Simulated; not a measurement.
# Y6SSb2, PBE with spin-orbit coupling: a self-consistent calculation at fixed positions

Program: an electronic-structure code (development build), plane waves with its own PAW datasets. The cell is a known structure type with other elements put in, then strained and with its atoms displaced. It was generated, and needn't be a real material.

## Input

Lengths are in Å, energies in eV and positions fractional. Keys for the starting density, mixing and convergence are left out.

```yaml
crystal:
  lattice:
    - [8.52074, -0.125083, 0.128433]
    - [-4.368695, 7.058636, -0.064258]
    - [0.066011, -2.4e-05, 4.331529]
  atoms:
    - { symbol: "Y", position: [0.235904, 0.003211, 0.005784] }
    - { symbol: "Y", position: [0.765395, 0.764327, 0.002204] }
    - { symbol: "Y", position: [0.99704, 0.230785, 0.006863] }
    - { symbol: "Y", position: [0.604407, 0.001048, 0.49621] }
    - { symbol: "Y", position: [0.395569, 0.408162, 0.498096] }
    - { symbol: "Y", position: [0.000176, 0.60251, 0.494245] }
    - { symbol: S, position: [0.997313, 0.000102, 0.511287] }
    - { symbol: Sb, position: [0.334448, 0.665745, 0.999018] }
    - { symbol: Sb, position: [0.664002, 0.334345, 0.009793] }
kpoints:
  mp_grid: { grid: [3, 3, 4], shift: [0.0, 0.5, 0.0] }
magnetization:
  noncollinear: true
  spin_orbit: true
scf:
  occupations: { method: fermi_dirac }
hamiltonian:
  pseudopotentials: { kind: paw_fr }
  xc: pbe
basis:
  ecutwfc: 420
```

## Result

- Free energy: -36979.9956 eV per cell, -4108.8884 eV per atom (its zero depends on the PAW datasets)
- Energy extrapolated to zero smearing: -36979.8404 eV per cell
- Valence electrons: 102
- k-points at the start of the run: 19
- Spin: spinor wavefunctions, with every site's spin moment under 0.01 μB

Electrons near each atom are the smooth valence density's integral over a sphere (radii in Å: Y 1.40, S 1.32, Sb 1.40). The spheres may overlap, only waves up to 11 Å⁻¹ are summed, and the values aren't ionic charges.

| Atom | Electrons |
|---|---|
| Y 1 | 8.88 |
| Y 2 | 8.92 |
| Y 3 | 8.91 |
| Y 4 | 8.79 |
| Y 5 | 8.80 |
| Y 6 | 8.78 |
| S 7 | 5.33 |
| Sb 8 | 13.17 |
| Sb 9 | 13.17 |

Long-wave Fourier components of the smooth valence density, as its integral over the cell times exp(-iG·r), in electrons:

| h k l | d, Å | Re | Im |
|---|---|---|---|
| 1 -1 0 | 7.373 | -2.14 | 0.77 |
| 1 0 0 | 7.178 | -2.94 | 0.19 |
| 0 1 0 | 6.994 | -3.07 | 0.29 |
| 0 0 1 | 4.330 | 18.9 | -1.56 |
| 2 -1 0 | 4.257 | 11.5 | -2.80 |
| 1 -2 0 | 4.143 | 10.7 | 2.08 |
| 1 1 0 | 4.039 | 11.5 | 2.62 |
| 1 -1 1 | 3.777 | -2.39 | -0.06 |
| 1 0 1 | 3.751 | -2.07 | 0.20 |
| 1 -1 -1 | 3.692 | -1.15 | -1.30 |
| 2 -2 0 | 3.686 | -3.89 | 0.87 |
| 0 1 1 | 3.683 | -2.70 | -0.03 |
| 0 1 -1 | 3.680 | -1.29 | -0.74 |
| 1 0 -1 | 3.666 | -3.10 | -0.18 |

This state isn't known to be the ground state.
